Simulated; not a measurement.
# OSnSi3, r2SCAN: a self-consistent calculation at fixed positions

Program: an electronic-structure code (development build), plane waves with its own PAW datasets. The cell is a known structure type with other elements put in, at an estimated volume. It was generated, and needn't be a real material.

## Input

Lengths are in Å, energies in eV and positions fractional. Keys for the starting density, mixing and convergence are left out.

```yaml
crystal:
  lattice:
    - [4.485154, 0.0, 0.0]
    - [0.0, 4.485154, 0.0]
    - [0.0, 0.0, 4.485154]
  atoms:
    - { symbol: O, position: [0.5, 0.5, 0.5] }
    - { symbol: Sn, position: [0.0, 0.0, 0.0] }
    - { symbol: Si, position: [0.0, 0.5, 0.5] }
    - { symbol: Si, position: [0.5, 0.0, 0.5] }
    - { symbol: Si, position: [0.5, 0.5, 0.0] }
kpoints:
  mp_grid: { grid: [4, 4, 4], shift: [0.0, 0.0, 0.0] }
magnetization:
  spin_polarized: false
scf:
  occupations: { method: fermi_dirac }
  lower_state_search: "off"
hamiltonian:
  pseudopotentials: { kind: paw }
  xc: r2scan
basis:
  ecutwfc: 500
```

## Result

- Free energy: -8519.5985 eV per cell, -1703.9197 eV per atom (its zero depends on the PAW datasets)
- Energy extrapolated to zero smearing: -8519.5624 eV per cell
- Valence electrons: 32
- k-points at the start of the run: 10
- Spin: not polarised

Electrons near each atom are the smooth valence density's integral over a sphere (radii in Å: O 0.95, Sn 1.40, Si 1.40). The spheres may overlap, only waves up to 11 Å⁻¹ are summed, and the values aren't ionic charges.

| Atom | Electrons |
|---|---|
| O 1 | 5.63 |
| Sn 2 | 12.09 |
| Si 3 | 2.90 |
| Si 4 | 2.90 |
| Si 5 | 2.90 |

Long-wave Fourier components of the smooth valence density, as its integral over the cell times exp(-iG·r), in electrons:

| h k l | d, Å | Re | Im |
|---|---|---|---|
| 0 0 1 | 4.485 | 3.29 | 0.00 |
| 0 1 0 | 4.485 | 3.29 | 0.00 |
| 1 0 0 | 4.485 | 3.29 | 0.00 |
| 0 1 1 | 3.171 | 11.8 | 0.00 |
| 0 1 -1 | 3.171 | 11.8 | 0.00 |
| 1 0 1 | 3.171 | 11.8 | 0.00 |
| 1 0 -1 | 3.171 | 11.8 | 0.00 |
| 1 1 0 | 3.171 | 11.8 | 0.00 |
| 1 -1 0 | 3.171 | 11.8 | 0.00 |
| 1 1 1 | 2.590 | 4.68 | 0.00 |
| 1 1 -1 | 2.590 | 4.68 | 0.00 |
| 1 -1 1 | 2.590 | 4.68 | 0.00 |
| 1 -1 -1 | 2.590 | 4.68 | 0.00 |
| 0 0 2 | 2.243 | 10.2 | 0.00 |

This state isn't known to be the ground state.
